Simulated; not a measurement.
# Pr2Co2AlC, a composed functional +U: a self-consistent calculation at fixed positions

Program: an electronic-structure code (development build), plane waves with its own PAW datasets. The cell is strained, with displaced atoms. It was generated, and needn't be a real material.

## Input

Lengths are in Å, energies in eV and positions fractional. Keys for the starting density, mixing and convergence are left out.

```yaml
crystal:
  lattice:
    - [-2.066135, 3.038467, 4.423912]
    - [4.064693, -0.059052, 0.009282]
    - [1.978677, 3.080606, -4.49388]
  symmetry: { detect: false, time_reversal: true }
  atoms:
    - { symbol: Pr, position: [0.188869, 0.6665, 0.797477] }
    - { symbol: Pr, position: [0.75794, 0.300393, 0.170602] }
    - { symbol: Co, position: [0.305624, 0.021533, 0.297988] }
    - { symbol: Co, position: [0.711356, 0.024824, 0.708833] }
    - { symbol: Al, position: [0.499897, 0.526937, 0.498813] }
    - { symbol: C, position: [0.949059, 0.950347, 0.020576] }
kpoints:
  mp_grid: { grid: [4, 5, 4], shift: [0.0, 0.5, 0.0] }
magnetization:
  spin_polarized: false
scf:
  occupations: { method: cold, width: 0.0627 }
hamiltonian:
  pseudopotentials: { kind: paw }
  xc: { exchange: r2scan, correlation: pbe }
  hubbard:
    projectors: all-electron-ortho-atomic
    sites: [{ species: Pr, l: f, u_eff: 4.06 }]
basis:
  ecutwfc: 500
```

## Result

- Free energy: -24945.9555 eV per cell, -4157.6593 eV per atom (its zero depends on the PAW datasets)
- Energy extrapolated to zero smearing: -24945.9552 eV per cell
- Valence electrons: 67
- k-points at the start of the run: 42
- Spin: not polarised

Electrons near each atom are the smooth valence density's integral over a sphere (radii in Å: Pr 1.40, Co 1.39, Al 1.40, C 1.06). The spheres may overlap, only waves up to 11 Å⁻¹ are summed, and the values aren't ionic charges.

| Atom | Electrons |
|---|---|
| Pr 1 | 10.35 |
| Pr 2 | 10.45 |
| Co 3 | 17.02 |
| Co 4 | 17.37 |
| Al 5 | 2.40 |
| C 6 | 3.90 |

Eigenvalues of the Hubbard occupation matrices (for one spin):

- Pr 1 4f: 0.01 0.01 0.01 0.01 0.01 0.01 0.99
- Pr 2 4f: 0.00 0.01 0.01 0.01 0.01 0.01 0.98

Long-wave Fourier components of the smooth valence density, as its integral over the cell times exp(-iG·r), in electrons:

| h k l | d, Å | Re | Im |
|---|---|---|---|
| 0 0 1 | 5.099 | 0.33 | 0.42 |
| 1 0 0 | 4.993 | -3.54 | 2.23 |
| 1 0 -1 | 4.463 | 20.2 | -0.52 |
| 0 1 0 | 3.704 | 23.4 | -3.65 |
| 1 -1 -1 | 3.693 | 26.6 | 3.42 |
| 1 -1 0 | 3.430 | -17.5 | -1.40 |
| 0 1 1 | 3.341 | -16.2 | -1.05 |
| 1 0 1 | 3.058 | -7.49 | 5.09 |
| 0 1 -1 | 2.741 | 2.05 | 1.73 |
| 1 0 -2 | 2.700 | -12.7 | 1.48 |
| 2 -1 -1 | 2.699 | 3.21 | 1.66 |
| 1 -1 -2 | 2.686 | 4.10 | -1.22 |
| 1 1 0 | 2.663 | 2.51 | 4.44 |
| 2 0 -1 | 2.652 | -12.6 | 0.45 |

This state isn't known to be the ground state.
